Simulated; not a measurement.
# Sb6B2P4, r2SCAN: a self-consistent calculation at fixed positions

Program: an electronic-structure code (development build), plane waves with its own PAW datasets. The cell is a known structure type with other elements put in, at an estimated volume. It was generated, and needn't be a real material.

## Input

Lengths are in Å, energies in eV and positions fractional. Keys for the starting density, mixing and convergence are left out.

```yaml
crystal:
  lattice:
    - [4.333678, 4.262819, 0.0]
    - [4.333678, -4.262819, 0.0]
    - [2.939087, 0.0, -8.177055]
  atoms:
    - { symbol: Sb, position: [0.34005, 0.65995, 0.75] }
    - { symbol: Sb, position: [0.65995, 0.34005, 0.25] }
    - { symbol: Sb, position: [0.15518, 0.25536, 0.51929] }
    - { symbol: Sb, position: [0.74464, 0.84482, 0.98071] }
    - { symbol: Sb, position: [0.84482, 0.74464, 0.48071] }
    - { symbol: Sb, position: [0.25536, 0.15518, 0.01929] }
    - { symbol: B, position: [0.71279, 0.28721, 0.75] }
    - { symbol: B, position: [0.28721, 0.71279, 0.25] }
    - { symbol: P, position: [0.59779, 0.16659, 0.64824] }
    - { symbol: P, position: [0.83341, 0.40221, 0.85176] }
    - { symbol: P, position: [0.40221, 0.83341, 0.35176] }
    - { symbol: P, position: [0.16659, 0.59779, 0.14824] }
kpoints:
  mp_grid: { grid: [3, 3, 3], shift: [0.0, 0.0, 0.5] }
magnetization:
  spin_polarized: false
scf:
  occupations: { method: fermi_dirac, width: 0.142 }
  lower_state_search: "off"
hamiltonian:
  pseudopotentials: { kind: paw }
  xc: r2scan
basis:
  ecutwfc: 500
```

## Result

- Free energy: -42330.3597 eV per cell, -3527.5300 eV per atom (its zero depends on the PAW datasets)
- Energy extrapolated to zero smearing: -42330.0741 eV per cell
- Valence electrons: 116
- k-points at the start of the run: 10
- Spin: not polarised

Electrons near each atom are the smooth valence density's integral over a sphere (radii in Å: Sb 1.40, B 1.15, P 1.39). The spheres may overlap, only waves up to 11 Å⁻¹ are summed, and the values aren't ionic charges.

| Atom | Electrons |
|---|---|
| Sb 1 | 12.78 |
| Sb 2 | 12.78 |
| Sb 3 | 12.77 |
| Sb 4 | 12.77 |
| Sb 5 | 12.77 |
| Sb 6 | 12.77 |
| B 7 | 3.83 |
| B 8 | 3.83 |
| P 9 | 4.83 |
| P 10 | 4.83 |
| P 11 | 4.83 |
| P 12 | 4.83 |

Long-wave Fourier components of the smooth valence density, as its integral over the cell times exp(-iG·r), in electrons:

| h k l | d, Å | Re | Im |
|---|---|---|---|
| 0 1 0 | 5.894 | -3.80 | 0.00 |
| 1 0 0 | 5.894 | -3.80 | 0.00 |
| 0 1 1 | 5.455 | 1.62 | 0.00 |
| 1 0 1 | 5.455 | -1.62 | 0.00 |
| 0 1 -1 | 4.308 | 15.6 | 0.00 |
| 1 0 -1 | 4.308 | -15.6 | 0.00 |
| 1 -1 0 | 4.263 | 11.8 | 0.00 |
| 0 0 2 | 4.088 | 13.1 | 0.00 |
| 1 1 0 | 4.078 | -9.88 | 0.00 |
| 0 1 2 | 3.826 | 12.7 | 0.00 |
| 1 0 2 | 3.826 | 12.7 | 0.00 |
| 1 -1 1 | 3.780 | -16.5 | 0.00 |
| 1 -1 -1 | 3.780 | 16.5 | 0.00 |
| 1 1 2 | 3.549 | -52.4 | 0.00 |

This state isn't known to be the ground state.
